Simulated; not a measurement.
# YSe, HSE06 with spin-orbit coupling: a self-consistent calculation at fixed positions

Program: an electronic-structure code (development build), plane waves with its own PAW datasets. The cell is a known structure type with other elements put in, at an estimated volume. It was generated, and needn't be a real material.

## Input

Lengths are in Å, energies in eV and positions fractional. Keys for the starting density, mixing and convergence are left out.

```yaml
crystal:
  lattice:
    - [0.0, 2.834781, 2.834781]
    - [2.834781, 0.0, 2.834781]
    - [2.834781, 2.834781, 0.0]
  atoms:
    - { symbol: "Y", position: [0.0, 0.0, 0.0] }
    - { symbol: Se, position: [0.5, 0.5, 0.5] }
kpoints:
  mp_grid: { grid: [3, 3, 3], shift: [0, 0, 0] }
magnetization:
  noncollinear: true
  spin_orbit: true
scf:
  occupations: { method: gaussian, width: 0.2959 }
hamiltonian:
  pseudopotentials: { kind: paw_fr }
  xc: hse06
basis:
  ecutwfc: 420
```

## Result

The hybrid ran on the mesh above. Its free energy and density were then corrected to a 6×6×6 mesh, by adding the change that a PBE run showed between the two meshes.

- Free energy: -9323.7760 eV per cell, -4661.8880 eV per atom (its zero depends on the PAW datasets)
- Valence electrons: 27
- k-points at the start of the run: 4
- Spin: spinor wavefunctions, with every site's spin moment under 0.01 μB

Electrons near each atom are the smooth valence density's integral over a sphere (radii in Å: Y 1.40, Se 1.40). The spheres may overlap, only waves up to 11 Å⁻¹ are summed, and the values aren't ionic charges.

| Atom | Electrons |
|---|---|
| Y 1 | 8.93 |
| Se 2 | 15.24 |

Long-wave Fourier components of the smooth valence density, as its integral over the cell times exp(-iG·r), in electrons:

| h k l | d, Å | Re | Im |
|---|---|---|---|
| 0 0 1 | 3.273 | -5.78 | 0.00 |
| 0 1 0 | 3.273 | -5.78 | 0.00 |
| 1 0 0 | 3.273 | -5.78 | 0.00 |
| 1 1 1 | 3.273 | -5.78 | 0.00 |
| 0 1 1 | 2.835 | 15.4 | 0.00 |
| 1 0 1 | 2.835 | 15.4 | 0.00 |
| 1 1 0 | 2.835 | 15.4 | 0.00 |
| 0 1 -1 | 2.005 | 10.6 | 0.00 |
| 1 0 -1 | 2.005 | 10.6 | 0.00 |
| 1 1 2 | 2.005 | 10.6 | 0.00 |
| 1 2 1 | 2.005 | 10.6 | 0.00 |
| 1 -1 0 | 2.005 | 10.6 | 0.00 |
| 2 1 1 | 2.005 | 10.6 | 0.00 |
| 0 1 2 | 1.709 | -4.56 | 0.00 |

This state isn't known to be the ground state.
